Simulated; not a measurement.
# VK3O8C, PBE: a self-consistent calculation at fixed positions

Program: an electronic-structure code (development build), plane waves with its own PAW datasets. The cell is a slab in vacuum. It was generated, and needn't be a real material.

## Input

Lengths are in Å, energies in eV and positions fractional. Keys for the starting density, mixing and convergence are left out.

```yaml
crystal:
  lattice:
    - [5.446892, 0.0, 0.0]
    - [2.804786, -6.118102, 0.0]
    - [0.0, 0.0, 20.601492]
  atoms:
    - { symbol: V, position: [0.787718, 0.188336, 0.259096], spin: 2.0 }
    - { symbol: K, position: [0.48644, 0.904047, 0.136792] }
    - { symbol: K, position: [0.822196, 0.262071, 0.065077] }
    - { symbol: K, position: [0.1093, 0.573336, 0.233753] }
    - { symbol: O, position: [0.092138, 0.124354, 0.224445] }
    - { symbol: O, position: [0.336617, 0.634459, 0.03505] }
    - { symbol: O, position: [0.955632, 0.626496, 0.029897] }
    - { symbol: O, position: [0.044867, 0.818889, 0.110501] }
    - { symbol: O, position: [0.733931, 0.947749, 0.267339] }
    - { symbol: O, position: [0.561293, 0.300853, 0.183572] }
    - { symbol: O, position: [0.329605, 0.205342, 0.030288] }
    - { symbol: O, position: [0.620981, 0.485773, 0.204017] }
    - { symbol: C, position: [0.087153, 0.698586, 0.066807] }
kpoints:
  mp_grid: { grid: [4, 3, 1], shift: [0.0, 0.5, 0.0] }
magnetization:
  spin_polarized: true
scf:
  occupations: { method: fermi_dirac }
hamiltonian:
  pseudopotentials: { kind: paw }
  xc: pbe
basis:
  ecutwfc: 420
```

## Result

- Free energy: -12310.8599 eV per cell, -946.9892 eV per atom (its zero depends on the PAW datasets)
- Energy extrapolated to zero smearing: -12310.7769 eV per cell
- Valence electrons: 92
- k-points at the start of the run: 7
- Spin: collinear
- Total spin moment of the cell: about 2.9 μB

Electrons near each atom are the smooth valence density's integral over a sphere (radii in Å: V 1.40, K 1.40, O 0.95, C 1.06). The spheres may overlap, only waves up to 11 Å⁻¹ are summed, and the values aren't ionic charges. The spin moments are the program's own, from other spheres that don't overlap.

| Atom | Electrons | Spin moment, μB |
|---|---|---|
| V 1 | 13.45 | 0.28 |
| K 2 | 7.83 | 0.00 |
| K 3 | 7.82 | 0.00 |
| K 4 | 7.85 | 0.00 |
| O 5 | 5.61 | -0.03 |
| O 6 | 5.62 | 0.41 |
| O 7 | 5.83 | 0.21 |
| O 8 | 6.11 | 0.03 |
| O 9 | 5.57 | -0.03 |
| O 10 | 5.65 | -0.01 |
| O 11 | 5.22 | 1.34 |
| O 12 | 5.61 | -0.02 |
| C 13 | 6.20 | -0.01 |

Long-wave Fourier components of the smooth valence density, as its integral over the cell times exp(-iG·r), in electrons:

| h k l | d, Å | Re | Im |
|---|---|---|---|
| 0 0 1 | 20.602 | 44.4 | -63.7 |
| 0 0 2 | 10.301 | -16.3 | -38.3 |
| 0 0 3 | 6.867 | -2.54 | 5.70 |
| 0 1 0 | 6.118 | 0.59 | -7.04 |
| 0 1 1 | 5.865 | -13.8 | -1.26 |
| 0 1 -1 | 5.865 | 4.02 | 7.60 |
| 0 1 2 | 5.260 | -5.10 | 13.9 |
| 0 1 -2 | 5.260 | -11.2 | 11.0 |
| 0 0 4 | 5.150 | 27.0 | -9.72 |
| 1 1 0 | 5.000 | 14.2 | 12.3 |
| 1 0 0 | 4.951 | 6.59 | 8.70 |
| 1 1 1 | 4.859 | 10.9 | -9.37 |
| 1 1 -1 | 4.859 | -5.12 | 18.0 |
| 1 0 1 | 4.814 | 14.9 | -8.86 |

This state isn't known to be the ground state.
